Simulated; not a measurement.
# SbO6YBa2, a composed functional: a self-consistent calculation at fixed positions

Program: an electronic-structure code (development build), plane waves with its own PAW datasets. The cell is a known structure type with other elements put in, then strained and with its atoms displaced. It was generated, and needn't be a real material.

## Input

Lengths are in Å, energies in eV and positions fractional. Keys for the starting density, mixing and convergence are left out.

```yaml
crystal:
  lattice:
    - [-0.011537, 4.262296, 4.252605]
    - [4.26335, -0.003237, 4.244305]
    - [4.259381, 4.250026, 0.000733]
  atoms:
    - { symbol: Sb, position: [0.040344, 0.962706, 0.979444] }
    - { symbol: O, position: [0.757086, 0.226511, 0.254476] }
    - { symbol: O, position: [0.256325, 0.760224, 0.24605] }
    - { symbol: O, position: [0.243842, 0.751943, 0.776321] }
    - { symbol: O, position: [0.812412, 0.232737, 0.744594] }
    - { symbol: O, position: [0.268514, 0.259269, 0.755802] }
    - { symbol: O, position: [0.7531, 0.793606, 0.216868] }
    - { symbol: "Y", position: [0.496875, 0.500907, 0.502972] }
    - { symbol: Ba, position: [0.270558, 0.261247, 0.230654] }
    - { symbol: Ba, position: [0.752762, 0.750566, 0.742458] }
kpoints:
  mp_grid: { grid: [4, 4, 4], shift: [0.5, 0.0, 0.0] }
magnetization:
  spin_polarized: false
scf:
  occupations: { method: gaussian, width: 0.0119 }
  lower_state_search: "off"
hamiltonian:
  pseudopotentials: { kind: paw }
  xc: { exchange: { b88: 0.35, slater: 0.65 }, correlation: lda }
basis:
  ecutwfc: 420
```

## Result

- Free energy: -25343.4556 eV per cell, -2534.3456 eV per atom (its zero depends on the PAW datasets)
- Energy extrapolated to zero smearing: -25343.4556 eV per cell
- Valence electrons: 82
- k-points at the start of the run: 32
- Spin: not polarised

Electrons near each atom are the smooth valence density's integral over a sphere (radii in Å: Sb 1.40, O 0.95, Y 1.40, Ba 1.40). The spheres may overlap, only waves up to 11 Å⁻¹ are summed, and the values aren't ionic charges.

| Atom | Electrons |
|---|---|
| Sb 1 | 14.00 |
| O 2 | 5.60 |
| O 3 | 5.69 |
| O 4 | 5.86 |
| O 5 | 5.68 |
| O 6 | 5.69 |
| O 7 | 5.70 |
| Y 8 | 9.33 |
| Ba 9 | 7.36 |
| Ba 10 | 7.35 |

Long-wave Fourier components of the smooth valence density, as the integral over the cell of the density times exp(-iG·r), in electrons:

| h k l | d, Å | Re | Im |
|---|---|---|---|
| 1 0 0 | 4.929 | 4.50 | -3.25 |
| 0 1 0 | 4.916 | 6.01 | 2.48 |
| 1 1 1 | 4.911 | 5.73 | 1.12 |
| 0 0 1 | 4.910 | 6.16 | 1.62 |
| 0 1 1 | 4.267 | 17.0 | 3.17 |
| 1 0 1 | 4.258 | 17.7 | -0.38 |
| 1 1 0 | 4.248 | 17.8 | 2.25 |
| 1 -1 0 | 3.019 | 11.3 | -0.58 |
| 1 0 -1 | 3.013 | 10.9 | -5.79 |
| 2 1 1 | 3.010 | 12.9 | 3.09 |
| 1 1 2 | 3.009 | 11.7 | 4.19 |
| 1 2 1 | 3.008 | 11.8 | 3.68 |
| 0 1 -1 | 3.004 | 12.1 | 3.94 |
| 1 -1 -1 | 2.576 | 2.40 | -5.27 |

This state isn't known to be the ground state.
